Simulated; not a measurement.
# Al2HgSe3, r2SCAN with spin-orbit coupling: a self-consistent calculation at fixed positions

Program: an electronic-structure code (development build), plane waves with its own PAW datasets. The cell is a crystal's, with a point defect. It was generated, and needn't be a real material.

## Input

Lengths are in Å, energies in eV and positions fractional. Keys for the starting density, mixing and convergence are left out.

```yaml
crystal:
  lattice:
    - [-0.001087, 5.676044, 0.00165]
    - [5.685907, -0.001087, -0.000282]
    - [2.842697, 2.835798, -5.783364]
  atoms:
    - { symbol: Al, position: [0.502866, 0.473801, 0.029774] }
    - { symbol: Hg, position: [0.023429, 0.00517, 0.002961] }
    - { symbol: Al, position: [0.747534, 0.21543, 0.516866] }
    - { symbol: Se, position: [0.602643, 0.132324, 0.261315] }
    - { symbol: Se, position: [0.845242, 0.844421, 0.795553] }
    - { symbol: Se, position: [0.113021, 0.646202, 0.271116] }
kpoints:
  mp_grid: { grid: [4, 4, 3], shift: [0.5, 0.5, 0.5] }
magnetization:
  noncollinear: true
  spin_orbit: true
scf:
  occupations: { method: fermi_dirac }
hamiltonian:
  pseudopotentials: { kind: paw_fr }
  xc: r2scan
total_charge: -2
basis:
  ecutwfc: 500
```

## Result

- Free energy: -31296.3914 eV per cell, -5216.0652 eV per atom (its zero depends on the PAW datasets)
- Energy extrapolated to zero smearing: -31296.3392 eV per cell
- Valence electrons: 76
- k-points at the start of the run: 24
- Spin: spinor wavefunctions, with every site's spin moment under 0.01 μB

Electrons near each atom are the smooth valence density's integral over a sphere (radii in Å: Al 1.40, Hg 1.40, Se 1.40). The spheres may overlap, only waves up to 11 Å⁻¹ are summed, and the values aren't ionic charges.

| Atom | Electrons |
|---|---|
| Al 1 | 2.28 |
| Hg 2 | 18.89 |
| Al 3 | 2.04 |
| Se 4 | 15.35 |
| Se 5 | 15.33 |
| Se 6 | 15.26 |

Long-wave Fourier components of the smooth valence density, as its integral over the cell times exp(-iG·r), in electrons:

| h k l | d, Å | Re | Im |
|---|---|---|---|
| 0 0 1 | 5.784 | 18.5 | -15.0 |
| 0 1 1 | 5.103 | 7.38 | 9.64 |
| 0 1 0 | 5.103 | 24.0 | 9.68 |
| 1 0 0 | 5.097 | 22.0 | 9.77 |
| 1 0 1 | 5.095 | 4.78 | 7.77 |
| 1 -1 0 | 4.018 | 2.80 | -6.95 |
| 1 1 1 | 4.016 | 27.3 | -6.51 |
| 1 -1 -1 | 3.301 | 24.8 | -34.6 |
| 1 1 0 | 3.300 | 9.73 | 31.8 |
| 1 -1 1 | 3.299 | 15.8 | 32.2 |
| 1 1 2 | 3.298 | 8.01 | -37.0 |
| 0 1 2 | 3.192 | -0.04 | -6.88 |
| 0 1 -1 | 3.191 | 23.0 | -3.14 |
| 1 0 -1 | 3.191 | 23.4 | -5.80 |

This state isn't known to be the ground state.
